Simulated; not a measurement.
# Li4Ti2, HSE06: a self-consistent calculation at fixed positions

Program: an electronic-structure code (development build), plane waves with its own PAW datasets. The cell is a known structure type with other elements put in, at an estimated volume. It was generated, and needn't be a real material.

## Input

Lengths are in Å, energies in eV and positions fractional. Keys for the starting density, mixing and convergence are left out.

```yaml
crystal:
  lattice:
    - [4.4719973, 0.0, 0.0]
    - [2.23599865, -4.67687467, 0.0]
    - [0.0, 0.0, -4.27790374]
  atoms:
    - { symbol: Li, position: [0.412, 0.176, 0.75] }
    - { symbol: Li, position: [0.588, 0.824, 0.25] }
    - { symbol: Ti, position: [0.0763, 0.8474, 0.75], spin: 1.0 }
    - { symbol: Ti, position: [0.9237, 0.1526, 0.25], spin: 1.0 }
    - { symbol: Li, position: [0.757, 0.486, 0.75] }
    - { symbol: Li, position: [0.243, 0.514, 0.25] }
kpoints:
  mp_grid: { grid: [5, 4, 4], shift: [0, 0, 0] }
magnetization:
  spin_polarized: true
scf:
  occupations: { method: fermi_dirac }
hamiltonian:
  pseudopotentials: { kind: paw }
  xc: hse06
basis:
  ecutwfc: 420
```

## Result

- Free energy: -5813.9337 eV per cell, -968.9890 eV per atom (its zero depends on the PAW datasets)
- Energy extrapolated to zero smearing: -5813.8901 eV per cell
- Valence electrons: 36
- k-points at the start of the run: 33
- Spin: collinear
- Total spin moment of the cell: about 4.3 μB

Electrons near each atom are the smooth valence density's integral over a sphere (radii in Å: Li 1.40, Ti 1.40). The spheres may overlap, only waves up to 11 Å⁻¹ are summed, and the values aren't ionic charges. The spin moments are the program's own, from other spheres that don't overlap.

| Atom | Electrons | Spin moment, μB |
|---|---|---|
| Li 1 | 2.94 | 0.07 |
| Li 2 | 2.94 | 0.07 |
| Ti 3 | 10.82 | 1.37 |
| Ti 4 | 10.82 | 1.37 |
| Li 5 | 2.97 | 0.05 |
| Li 6 | 2.97 | 0.05 |

Long-wave Fourier components of the smooth valence density, as its integral over the cell times exp(-iG·r), in electrons:

| h k l | d, Å | Re | Im |
|---|---|---|---|
| 0 1 0 | 4.677 | 8.44 | 0.00 |
| 1 0 0 | 4.035 | 12.1 | 0.00 |
| 1 1 0 | 4.035 | 12.1 | 0.00 |
| 0 1 1 | 3.157 | -8.31 | 0.00 |
| 0 1 -1 | 3.157 | 8.31 | 0.00 |
| 1 0 1 | 2.935 | 4.72 | 0.00 |
| 1 0 -1 | 2.935 | -4.72 | 0.00 |
| 1 1 1 | 2.935 | -4.71 | 0.00 |
| 1 1 -1 | 2.935 | 4.71 | 0.00 |
| 1 2 0 | 2.558 | 1.63 | 0.00 |
| 1 -1 0 | 2.558 | 1.64 | 0.00 |
| 0 2 0 | 2.338 | -2.74 | 0.00 |
| 2 1 0 | 2.236 | 17.5 | 0.00 |
| 1 2 1 | 2.195 | -16.9 | 0.00 |

This state isn't known to be the ground state.
